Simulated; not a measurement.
# La2Si4, PBE with spin-orbit coupling: a self-consistent calculation at fixed positions

Program: an electronic-structure code (development build), plane waves with its own PAW datasets. The cell is a known structure type with other elements put in, at an estimated volume. It was generated, and needn't be a real material.

## Input

Lengths are in Å, energies in eV and positions fractional. Keys for the starting density, mixing and convergence are left out.

```yaml
crystal:
  lattice:
    - [0.0, 3.904339, 3.904339]
    - [3.904339, 0.0, 3.904339]
    - [3.904339, 3.904339, 0.0]
  atoms:
    - { symbol: La, position: [0.0, 0.0, 0.0] }
    - { symbol: La, position: [0.25, 0.25, 0.25] }
    - { symbol: Si, position: [0.625, 0.625, 0.625] }
    - { symbol: Si, position: [0.125, 0.625, 0.625] }
    - { symbol: Si, position: [0.625, 0.625, 0.125] }
    - { symbol: Si, position: [0.625, 0.125, 0.625] }
kpoints:
  mp_grid: { grid: [4, 4, 4], shift: [0.0, 0.0, 0.0] }
magnetization:
  noncollinear: true
  spin_orbit: true
scf:
  occupations: { method: cold, width: 0.2723 }
hamiltonian:
  pseudopotentials: { kind: paw_fr }
  xc: pbe
basis:
  ecutwfc: 420
```

## Result

- Free energy: -15056.2666 eV per cell, -2509.3778 eV per atom (its zero depends on the PAW datasets)
- Energy extrapolated to zero smearing: -15056.2654 eV per cell
- Valence electrons: 38
- k-points at the start of the run: 8
- Spin: spinor wavefunctions, with every site's spin moment under 0.01 μB

Electrons near each atom are the smooth valence density's integral over a sphere (radii in Å: La 1.40, Si 1.40). The spheres may overlap, only waves up to 11 Å⁻¹ are summed, and the values aren't ionic charges.

| Atom | Electrons |
|---|---|
| La 1 | 8.37 |
| La 2 | 8.37 |
| Si 3 | 3.27 |
| Si 4 | 3.27 |
| Si 5 | 3.27 |
| Si 6 | 3.27 |

Long-wave Fourier components of the smooth valence density, as its integral over the cell times exp(-iG·r), in electrons:

| h k l | d, Å | Re | Im |
|---|---|---|---|
| 0 1 0 | 4.508 | 3.50 | -3.50 |
| 1 0 0 | 4.508 | 3.50 | -3.50 |
| 1 1 1 | 4.508 | 3.50 | 3.50 |
| 0 0 1 | 4.508 | 3.50 | -3.50 |
| 1 2 1 | 2.761 | 6.70 | 0.00 |
| 2 1 1 | 2.761 | 6.70 | 0.00 |
| 0 1 -1 | 2.761 | 6.70 | 0.00 |
| 1 0 -1 | 2.761 | 6.70 | 0.00 |
| 1 1 2 | 2.761 | 6.70 | 0.00 |
| 1 -1 0 | 2.761 | 6.70 | 0.00 |
| 0 1 2 | 2.354 | 2.92 | 2.92 |
| 0 2 1 | 2.354 | 2.92 | 2.92 |
| 1 0 2 | 2.354 | 2.92 | 2.92 |
| 1 2 0 | 2.354 | 2.92 | 2.92 |

This state isn't known to be the ground state.
